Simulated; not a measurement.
# Co6B4U2, PBE +U: a self-consistent calculation at fixed positions

Program: an electronic-structure code (development build), plane waves with its own PAW datasets. The cell matches entry 1510626 of the Crystallography Open Database, at 1.016 times its volume per atom.

## Input

Lengths are in Å, energies in eV and positions fractional. Keys for the starting density, mixing and convergence are left out.

```yaml
crystal:
  lattice:
    - [2.49153605, 4.31546512, 0.0]
    - [-2.49153605, 4.31546512, 3.08878077]
    - [4.9830721, 0.0, 3.08878077]
  atoms:
    - { symbol: Co, position: [0.0, 0.0, 0.5], spin: 3.0 }
    - { symbol: Co, position: [0.5, 0.5, 0.0], spin: -3.0 }
    - { symbol: Co, position: [0.25, 0.25, 0.25], spin: 3.0 }
    - { symbol: Co, position: [0.75, 0.75, 0.75], spin: -3.0 }
    - { symbol: Co, position: [0.0, 0.5, 0.0], spin: 3.0 }
    - { symbol: Co, position: [0.5, 0.0, 0.5], spin: -3.0 }
    - { symbol: B, position: [0.0, 0.6667, 0.3333], spin: 0.0 }
    - { symbol: B, position: [0.5, 0.1667, 0.8333], spin: 0.0 }
    - { symbol: B, position: [0.49995, 0.83335, 0.16665], spin: 0.0 }
    - { symbol: B, position: [0.99995, 0.33335, 0.66665], spin: 0.0 }
    - { symbol: U, position: [0.0, 0.0, 0.0], spin: 2.0 }
    - { symbol: U, position: [0.5, 0.5, 0.5], spin: -2.0 }
kpoints:
  mp_grid: { grid: [5, 4, 4], shift: [0.0, 0.5, 0.5] }
magnetization:
  spin_polarized: true
scf:
  occupations: { method: fermi_dirac }
hamiltonian:
  pseudopotentials: { kind: paw }
  xc: pbe
  hubbard:
    projectors: all-electron-ortho-atomic
    sites:
      - { species: Co, l: d, u: 7.71, j: 0.98 }
      - { species: U, l: f, u: 6.6, j: 0.44 }
basis:
  ecutwfc: 420
```

## Result

- Free energy: -59536.4688 eV per cell, -4961.3724 eV per atom (its zero depends on the PAW datasets)
- Energy extrapolated to zero smearing: -59536.3941 eV per cell
- Valence electrons: 142
- k-points at the start of the run: 40
- Spin: collinear
- Total spin moment of the cell: about -3.0 μB

Electrons near each atom are the smooth valence density's integral over a sphere (radii in Å: Co 1.39, B 1.15, U 1.40). The spheres may overlap, only waves up to 11 Å⁻¹ are summed, and the values aren't ionic charges. The spin moments are the program's own, from other spheres that don't overlap.

| Atom | Electrons | Spin moment, μB |
|---|---|---|
| Co 1 | 17.36 | 1.62 |
| Co 2 | 17.36 | 1.62 |
| Co 3 | 17.36 | -1.66 |
| Co 4 | 17.36 | -1.66 |
| Co 5 | 17.36 | 1.62 |
| Co 6 | 17.36 | 1.62 |
| B 7 | 3.01 | -0.01 |
| B 8 | 3.01 | -0.01 |
| B 9 | 3.01 | -0.01 |
| B 10 | 3.01 | -0.01 |
| U 11 | 11.16 | -2.67 |
| U 12 | 11.16 | -2.67 |

Long-wave Fourier components of the smooth valence density, as the integral over the cell of the density times exp(-iG·r), in electrons:

| h k l | d, Å | Re | Im |
|---|---|---|---|
| 0 1 -1 | 4.316 | -15.7 | 0.00 |
| 1 0 1 | 4.316 | -15.7 | 0.00 |
| 1 1 0 | 4.316 | -15.7 | 0.00 |
| 0 1 1 | 3.089 | -59.1 | 0.00 |
| 0 0 2 | 2.512 | 28.7 | 0.00 |
| 0 2 0 | 2.512 | 28.7 | 0.00 |
| 1 1 2 | 2.512 | 28.7 | 0.00 |
| 1 -1 0 | 2.512 | 28.6 | 0.00 |
| 1 0 -1 | 2.512 | 28.6 | 0.00 |
| 1 2 1 | 2.512 | 28.7 | 0.00 |
| 1 -1 2 | 2.491 | -11.0 | 0.00 |
| 1 2 -1 | 2.491 | -11.0 | 0.00 |
| 2 1 1 | 2.491 | -11.1 | 0.00 |
| 0 2 -2 | 2.158 | 65.2 | 0.00 |

This state isn't known to be the ground state. An open f shell has many self-consistent states, and a run often ends in a higher one.
